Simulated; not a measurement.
# Ti2Sn2Tm2, PBE: a self-consistent calculation at fixed positions

Program: an electronic-structure code (development build), plane waves with its own PAW datasets. The cell is a known structure type with other elements put in, at an estimated volume. It was generated, and needn't be a real material.

## Input

Lengths are in Å, energies in eV and positions fractional. Keys for the starting density, mixing and convergence are left out.

```yaml
crystal:
  lattice:
    - [4.17700485, 0.0, 0.0]
    - [0.0, 4.17700485, 0.0]
    - [0.0, 0.0, 7.96374952]
  atoms:
    - { symbol: Ti, position: [0.75, 0.25, 0.0] }
    - { symbol: Ti, position: [0.25, 0.75, 0.0] }
    - { symbol: Sn, position: [0.25, 0.25, 0.225] }
    - { symbol: Sn, position: [0.75, 0.75, 0.775] }
    - { symbol: Tm, position: [0.25, 0.25, 0.652] }
    - { symbol: Tm, position: [0.75, 0.75, 0.348] }
kpoints:
  mp_grid: { grid: [4, 4, 3], shift: [0.5, 0.5, 0.0] }
magnetization:
  spin_polarized: true
scf:
  occupations: { method: methfessel_paxton, width: 0.087 }
hamiltonian:
  pseudopotentials: { kind: paw }
  xc: pbe
basis:
  ecutwfc: 420
```

## Result

- Free energy: -42873.1303 eV per cell, -7145.5217 eV per atom (its zero depends on the PAW datasets)
- Energy extrapolated to zero smearing: -42873.1328 eV per cell
- Valence electrons: 98
- k-points at the start of the run: 6
- Spin: collinear
- Total spin moment of the cell: about 4.2 μB

Electrons near each atom are the smooth valence density's integral over a sphere (radii in Å: Ti 1.40, Sn 1.40, Tm 1.40). The spheres may overlap, only waves up to 11 Å⁻¹ are summed, and the values aren't ionic charges. The spin moments are the program's own, from other spheres that don't overlap.

| Atom | Electrons | Spin moment, μB |
|---|---|---|
| Ti 1 | 10.90 | 0.50 |
| Ti 2 | 10.90 | 0.50 |
| Sn 3 | 12.63 | 0.00 |
| Sn 4 | 12.63 | 0.00 |
| Tm 5 | 20.82 | 1.38 |
| Tm 6 | 20.82 | 1.38 |

Long-wave Fourier components of the smooth valence density, as its integral over the cell times exp(-iG·r), in electrons:

| h k l | d, Å | Re | Im |
|---|---|---|---|
| 0 0 1 | 7.964 | 1.39 | 0.00 |
| 0 0 2 | 3.982 | -13.7 | 0.00 |
| 0 1 1 | 3.699 | 9.57 | 0.00 |
| 0 1 -1 | 3.699 | -9.57 | 0.00 |
| 1 0 1 | 3.699 | 9.57 | 0.00 |
| 1 0 -1 | 3.699 | -9.57 | 0.00 |
| 1 1 0 | 2.954 | -33.1 | 0.00 |
| 1 -1 0 | 2.954 | 33.1 | 0.00 |
| 0 1 2 | 2.882 | -33.7 | 0.00 |
| 0 1 -2 | 2.882 | 33.7 | 0.00 |
| 1 0 2 | 2.882 | -33.7 | 0.00 |
| 1 0 -2 | 2.882 | 33.7 | 0.00 |
| 1 1 1 | 2.769 | 28.5 | 0.00 |
| 1 1 -1 | 2.769 | 28.5 | 0.00 |

This state isn't known to be the ground state. An open f shell has many self-consistent states, and a run often ends in a higher one.
